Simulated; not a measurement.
# SrGa2As2, r2SCAN: a self-consistent calculation at fixed positions

Program: an electronic-structure code (development build), plane waves with its own PAW datasets. The cell is a known structure type with other elements put in, then strained and with its atoms displaced. It was generated, and needn't be a real material.

## Input

Lengths are in Å, energies in eV and positions fractional. Keys for the starting density, mixing and convergence are left out.

```yaml
crystal:
  lattice:
    - [2.069644, 3.540878, 0.03355]
    - [-1.995566, 3.498109, -0.004108]
    - [0.055109, -2.310308, 8.678925]
  atoms:
    - { symbol: Sr, position: [0.98559, 0.9969, 0.99541] }
    - { symbol: Ga, position: [0.186336, 0.221599, 0.633418] }
    - { symbol: Ga, position: [0.784677, 0.791635, 0.367834] }
    - { symbol: As, position: [0.421574, 0.406207, 0.221254] }
    - { symbol: As, position: [0.598273, 0.596203, 0.785087] }
kpoints:
  mp_grid: { grid: [5, 5, 2], shift: [0.5, 0.5, 0.5] }
magnetization:
  spin_polarized: false
scf:
  occupations: { method: fermi_dirac, width: 0.0305 }
  lower_state_search: "off"
hamiltonian:
  pseudopotentials: { kind: paw }
  xc: r2scan
basis:
  ecutwfc: 500
```

## Result

- Free energy: -20867.0257 eV per cell, -4173.4051 eV per atom (its zero depends on the PAW datasets)
- Energy extrapolated to zero smearing: -20867.0239 eV per cell
- Valence electrons: 66
- k-points at the start of the run: 25
- Spin: not polarised

Electrons near each atom are the smooth valence density's integral over a sphere (radii in Å: Sr 1.40, Ga 1.40, As 1.40). The spheres may overlap, only waves up to 11 Å⁻¹ are summed, and the values aren't ionic charges.

| Atom | Electrons |
|---|---|
| Sr 1 | 8.10 |
| Ga 2 | 11.71 |
| Ga 3 | 11.72 |
| As 4 | 14.12 |
| As 5 | 14.15 |

Long-wave Fourier components of the smooth valence density, as the integral over the cell of the density times exp(-iG·r), in electrons:

| h k l | d, Å | Re | Im |
|---|---|---|---|
| 0 0 1 | 8.687 | -2.02 | 0.21 |
| 0 0 2 | 4.344 | -18.1 | 1.30 |
| 1 0 0 | 3.529 | -7.54 | 2.23 |
| 1 1 -1 | 3.483 | -8.58 | 1.56 |
| 0 1 0 | 3.452 | -8.62 | 0.07 |
| 1 0 -1 | 3.409 | -4.58 | -1.62 |
| 1 1 0 | 3.404 | -2.48 | -0.86 |
| 0 1 -1 | 3.379 | -3.00 | 0.69 |
| 1 0 1 | 3.145 | -0.18 | 2.58 |
| 1 1 -2 | 3.086 | 0.45 | 1.32 |
| 0 1 1 | 3.060 | 0.58 | 0.16 |
| 1 1 1 | 2.927 | 40.7 | -0.35 |
| 0 1 -2 | 2.915 | 40.7 | -0.12 |
| 1 0 -2 | 2.908 | 40.2 | 1.30 |

This state isn't known to be the ground state.
